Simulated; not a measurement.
# F5NbBa2, LDA with spin-orbit coupling: a self-consistent calculation at fixed positions

Program: an electronic-structure code (development build), plane waves with its own PAW datasets. The cell is a crystal's, with a point defect. It was generated, and needn't be a real material.

## Input

Lengths are in Å, energies in eV and positions fractional. Keys for the starting density, mixing and convergence are left out.

```yaml
crystal:
  lattice:
    - [5.634736, 0.096138, -0.009475]
    - [-2.73411, 5.080751, 0.00942]
    - [-0.007719, 0.004405, 4.695295]
  atoms:
    - { symbol: F, position: [0.154828, 0.84124, 0.254011] }
    - { symbol: F, position: [0.152452, 0.306273, 0.253752] }
    - { symbol: F, position: [0.820193, 0.147725, 0.755511] }
    - { symbol: F, position: [0.321774, 0.146758, 0.773672] }
    - { symbol: F, position: [0.845486, 0.693043, 0.75069] }
    - { symbol: Nb, position: [0.002979, 0.009154, 0.990045], spin: 1, spin_axis: [-0.43371, 0.23814, 0.86901] }
    - { symbol: Ba, position: [0.340858, 0.663759, 0.701264] }
    - { symbol: Ba, position: [0.688798, 0.342159, 0.338822] }
kpoints:
  mp_grid: { grid: [4, 4, 4], shift: [0.0, 0.0, 0.0] }
magnetization:
  noncollinear: true
  spin_orbit: true
scf:
  occupations: { method: fermi_dirac }
hamiltonian:
  pseudopotentials: { kind: paw_fr }
  xc: lda
basis:
  ecutwfc: 420
```

## Result

- Free energy: -19987.9914 eV per cell, -2498.4989 eV per atom (its zero depends on the PAW datasets)
- Energy extrapolated to zero smearing: -19987.9094 eV per cell
- Valence electrons: 68
- k-points at the start of the run: 64
- Spin: spinor wavefunctions
- Total spin moment of the cell: about (-2.0, 0.9, -0.4) μB

Electrons near each atom are the smooth valence density's integral over a sphere (radii in Å: F 0.96, Nb 1.40, Ba 1.40). The spheres may overlap, only waves up to 11 Å⁻¹ are summed, and the values aren't ionic charges. The spin moments are the program's own, under a smooth weight round each atom that overlaps its neighbours', so an atom can show some of a neighbour's spin and they needn't add up to the total.

| Atom | Electrons | Spin moment (x, y, z), μB |
|---|---|---|
| F 1 | 6.72 | -0.11, 0.05, -0.03 |
| F 2 | 6.74 | -0.14, 0.06, -0.03 |
| F 3 | 6.77 | -0.16, 0.07, -0.03 |
| F 4 | 6.77 | -0.17, 0.07, -0.04 |
| F 5 | 6.74 | -0.13, 0.06, -0.03 |
| Nb 6 | 12.27 | -1.02, 0.45, -0.22 |
| Ba 7 | 7.37 | -0.03, 0.01, -0.01 |
| Ba 8 | 7.39 | -0.03, 0.01, -0.01 |

Long-wave Fourier components of the smooth valence density, as its integral over the cell times exp(-iG·r), in electrons:

| h k l | d, Å | Re | Im |
|---|---|---|---|
| 0 1 0 | 5.127 | 9.94 | -5.12 |
| 1 0 0 | 5.008 | 14.8 | -4.67 |
| 1 -1 0 | 4.869 | 8.24 | -4.85 |
| 0 0 1 | 4.695 | 5.38 | 7.23 |
| 0 1 1 | 3.466 | 7.15 | 3.66 |
| 0 1 -1 | 3.459 | 13.5 | -4.46 |
| 1 0 -1 | 3.429 | 16.2 | 2.13 |
| 1 0 1 | 3.422 | 1.30 | -5.07 |
| 1 -1 -1 | 3.386 | 12.0 | -2.36 |
| 1 -1 1 | 3.373 | 7.57 | 3.33 |
| 1 1 0 | 2.966 | 8.09 | -1.20 |
| 1 -2 0 | 2.880 | -2.80 | -0.80 |
| 2 -1 0 | 2.816 | 6.99 | -2.16 |
| 0 2 0 | 2.563 | -8.92 | -5.65 |

This state isn't known to be the ground state.
